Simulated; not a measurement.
# Ir2C4, PBE with spin-orbit coupling: a self-consistent calculation at fixed positions

Program: an electronic-structure code (development build), plane waves with its own PAW datasets. The cell is a known structure type with other elements put in, at an estimated volume. It was generated, and needn't be a real material.

## Input

Lengths are in Å, energies in eV and positions fractional. Keys for the starting density, mixing and convergence are left out.

```yaml
crystal:
  lattice:
    - [2.73808401, 2.41222183, 0.0]
    - [2.73808401, -2.41222183, 0.0]
    - [2.39064915, 0.0, -4.20351759]
  atoms:
    - { symbol: Ir, position: [0.5, 0.0, 0.0], spin: 1, spin_axis: [0.75035, 0.66105, 0.0] }
    - { symbol: Ir, position: [0.0, 0.5, 0.5], spin: 1, spin_axis: [0.75035, 0.66105, 0.0] }
    - { symbol: C, position: [0.31402, 0.0838, 0.66391] }
    - { symbol: C, position: [0.9162, 0.68598, 0.83609] }
    - { symbol: C, position: [0.68598, 0.9162, 0.33609] }
    - { symbol: C, position: [0.0838, 0.31402, 0.16391] }
kpoints:
  mp_grid: { grid: [5, 5, 4], shift: [0.5, 0.5, 0.0] }
magnetization:
  noncollinear: true
  spin_orbit: true
scf:
  occupations: { method: fermi_dirac, width: 0.0827 }
hamiltonian:
  pseudopotentials: { kind: paw_fr }
  xc: pbe
basis:
  ecutwfc: 420
```

## Result

The moments were held by a constraint that the input above leaves out: spin_locking {"lock_directions": true}.

- Free energy: -24925.8005 eV per cell, -4154.3001 eV per atom (its zero depends on the PAW datasets)
- Energy extrapolated to zero smearing: -24925.7736 eV per cell
- Valence electrons: 50
- k-points at the start of the run: 51
- Spin: spinor wavefunctions, with every site's spin moment under 0.01 μB

Electrons near each atom are the smooth valence density's integral over a sphere (radii in Å: Ir 1.40, C 1.06). The spheres may overlap, only waves up to 11 Å⁻¹ are summed, and the values aren't ionic charges.

| Atom | Electrons |
|---|---|
| Ir 1 | 17.22 |
| Ir 2 | 17.22 |
| C 3 | 4.05 |
| C 4 | 4.05 |
| C 5 | 4.05 |
| C 6 | 4.05 |

Long-wave Fourier components of the smooth valence density, as its integral over the cell times exp(-iG·r), in electrons:

| h k l | d, Å | Re | Im |
|---|---|---|---|
| 0 1 0 | 3.388 | 2.37 | 0.00 |
| 1 0 0 | 3.388 | 2.37 | 0.00 |
| 0 1 1 | 3.257 | 16.4 | 0.00 |
| 1 0 1 | 3.257 | -16.4 | 0.00 |
| 1 -1 0 | 2.412 | -14.3 | 0.00 |
| 1 1 0 | 2.380 | -20.6 | 0.00 |
| 0 1 -1 | 2.276 | 13.3 | 0.00 |
| 1 0 -1 | 2.276 | -13.3 | 0.00 |
| 1 1 2 | 2.207 | -14.2 | 0.00 |
| 0 1 2 | 2.158 | -4.06 | 0.00 |
| 1 0 2 | 2.158 | -4.06 | 0.00 |
| 0 0 2 | 2.102 | 9.91 | 0.00 |
| 1 -1 1 | 2.092 | 4.36 | 0.00 |
| 1 -1 -1 | 2.092 | -4.36 | 0.00 |
